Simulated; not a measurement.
# Ge4Yb2Ag4, PBE: a self-consistent calculation at fixed positions

Program: an electronic-structure code (development build), plane waves with its own PAW datasets. The cell is a known structure type with other elements put in, at an estimated volume. It was generated, and needn't be a real material.

## Input

Lengths are in Å, energies in eV and positions fractional. Keys for the starting density, mixing and convergence are left out.

```yaml
crystal:
  lattice:
    - [4.16261904, 4.16261904, 0.0]
    - [6.24392807, 2.08130902, -5.31459907]
    - [2.08130902, 6.24392807, -5.31459907]
  atoms:
    - { symbol: Ge, position: [0.26, 0.12, 0.12] }
    - { symbol: Ge, position: [0.76, 0.62, 0.62] }
    - { symbol: Ge, position: [0.24, 0.38, 0.38] }
    - { symbol: Ge, position: [0.74, 0.88, 0.88] }
    - { symbol: Yb, position: [0.0, 0.0, 0.0] }
    - { symbol: Yb, position: [0.5, 0.5, 0.5] }
    - { symbol: Ag, position: [0.25, 0.0, 0.5] }
    - { symbol: Ag, position: [0.75, 0.5, 0.0] }
    - { symbol: Ag, position: [0.25, 0.5, 0.0] }
    - { symbol: Ag, position: [0.75, 0.0, 0.5] }
kpoints:
  mp_grid: { grid: [5, 4, 4], shift: [0.0, 0.0, 0.0] }
magnetization:
  spin_polarized: true
scf:
  occupations: { method: fermi_dirac }
hamiltonian:
  pseudopotentials: { kind: paw }
  xc: pbe
basis:
  ecutwfc: 420
```

## Result

- Free energy: -75134.1948 eV per cell, -7513.4195 eV per atom (its zero depends on the PAW datasets)
- Energy extrapolated to zero smearing: -75134.0681 eV per cell
- Valence electrons: 180
- k-points at the start of the run: 27
- Spin: collinear, with every site's spin moment under 0.01 μB

Electrons near each atom are the smooth valence density's integral over a sphere (radii in Å: Ge 1.40, Yb 1.40, Ag 1.40). The spheres may overlap, only waves up to 11 Å⁻¹ are summed, and the values aren't ionic charges.

| Atom | Electrons |
|---|---|
| Ge 1 | 13.26 |
| Ge 2 | 13.26 |
| Ge 3 | 13.26 |
| Ge 4 | 13.26 |
| Yb 5 | 22.04 |
| Yb 6 | 22.04 |
| Ag 7 | 18.47 |
| Ag 8 | 18.47 |
| Ag 9 | 18.47 |
| Ag 10 | 18.47 |

Long-wave Fourier components of the smooth valence density, as its integral over the cell times exp(-iG·r), in electrons:

| h k l | d, Å | Re | Im |
|---|---|---|---|
| 0 1 1 | 5.315 | -21.3 | 0.00 |
| 1 0 1 | 3.876 | 5.24 | 0.00 |
| 1 1 2 | 3.876 | 5.24 | 0.00 |
| 1 1 0 | 3.876 | 5.24 | 0.00 |
| 1 2 1 | 3.876 | 5.24 | 0.00 |
| 0 1 -1 | 2.943 | 20.9 | 0.00 |
| 2 2 2 | 2.943 | 20.9 | 0.00 |
| 1 0 -1 | 2.698 | 53.8 | 0.00 |
| 1 2 3 | 2.698 | 53.8 | 0.00 |
| 1 -1 0 | 2.698 | 53.8 | 0.00 |
| 1 3 2 | 2.698 | 53.8 | 0.00 |
| 0 2 2 | 2.657 | 40.3 | 0.00 |
| 0 0 2 | 2.575 | 76.3 | 0.00 |
| 0 2 0 | 2.575 | 76.3 | 0.00 |

This state isn't known to be the ground state.
